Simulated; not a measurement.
# K2Mg2BrF5, a composed functional: a self-consistent calculation at fixed positions

Program: an electronic-structure code (development build), plane waves with its own PAW datasets. The cell is a crystal's, with a point defect. It was generated, and needn't be a real material.

## Input

Lengths are in Å, energies in eV and positions fractional. Keys for the starting density, mixing and convergence are left out.

```yaml
crystal:
  lattice:
    - [4.155481, -0.011173, -4.057518]
    - [-0.053718, 4.024098, -0.042546]
    - [4.160548, -0.096264, 4.062586]
  atoms:
    - { symbol: K, position: [0.98493, 0.500156, 0.488304] }
    - { symbol: K, position: [0.496443, 0.48638, 0.038556] }
    - { symbol: Mg, position: [0.011754, 0.018468, 0.99217] }
    - { symbol: Mg, position: [0.502049, 0.003972, 0.515284] }
    - { symbol: Br, position: [0.236275, 0.975537, 0.252347] }
    - { symbol: F, position: [0.738975, 0.01264, 0.774117] }
    - { symbol: F, position: [0.961537, 0.502078, 0.030677] }
    - { symbol: F, position: [0.487675, 0.524874, 0.497246] }
    - { symbol: F, position: [0.244143, 0.986579, 0.764] }
    - { symbol: F, position: [0.739117, 0.004892, 0.253445] }
kpoints:
  mp_grid: { grid: [3, 5, 3], shift: [0.0, 0.0, 0.5] }
magnetization:
  spin_polarized: false
scf:
  occupations: { method: fermi_dirac }
  lower_state_search: "off"
hamiltonian:
  pseudopotentials: { kind: paw }
  xc: { exchange: r2scan, correlation: pbe }
basis:
  ecutwfc: 500
```

## Result

- Free energy: -13793.5672 eV per cell, -1379.3567 eV per atom (its zero depends on the PAW datasets)
- Energy extrapolated to zero smearing: -13793.5672 eV per cell
- Valence electrons: 80
- k-points at the start of the run: 23
- Spin: not polarised

Electrons near each atom are the smooth valence density's integral over a sphere (radii in Å: K 1.40, Mg 1.40, Br 1.40, F 0.96). The spheres may overlap, only waves up to 11 Å⁻¹ are summed, and the values aren't ionic charges.

| Atom | Electrons |
|---|---|
| K 1 | 7.91 |
| K 2 | 7.94 |
| Mg 3 | 10.19 |
| Mg 4 | 9.82 |
| Br 5 | 6.66 |
| F 6 | 6.78 |
| F 7 | 6.80 |
| F 8 | 6.80 |
| F 9 | 6.81 |
| F 10 | 6.79 |

Long-wave Fourier components of the smooth valence density, as its integral over the cell times exp(-iG·r), in electrons:

| h k l | d, Å | Re | Im |
|---|---|---|---|
| 0 0 1 | 5.811 | 1.13 | -1.58 |
| 1 0 0 | 5.806 | -0.42 | 2.16 |
| 1 0 1 | 4.157 | 17.6 | 0.34 |
| 1 0 -1 | 4.059 | 13.3 | 1.40 |
| 0 1 0 | 4.022 | 13.8 | -0.08 |
| 0 1 -1 | 3.360 | 1.11 | -8.24 |
| 1 -1 0 | 3.312 | -1.91 | 1.48 |
| 1 1 0 | 3.301 | 1.38 | -0.40 |
| 0 1 1 | 3.257 | 1.64 | 4.21 |
| 1 -1 1 | 2.929 | 15.3 | -2.41 |
| 0 0 2 | 2.905 | 14.7 | -1.17 |
| 2 0 0 | 2.903 | 14.8 | 0.91 |
| 1 1 -1 | 2.888 | 10.1 | -1.20 |
| 1 1 1 | 2.853 | 15.3 | -1.07 |

This state isn't known to be the ground state.
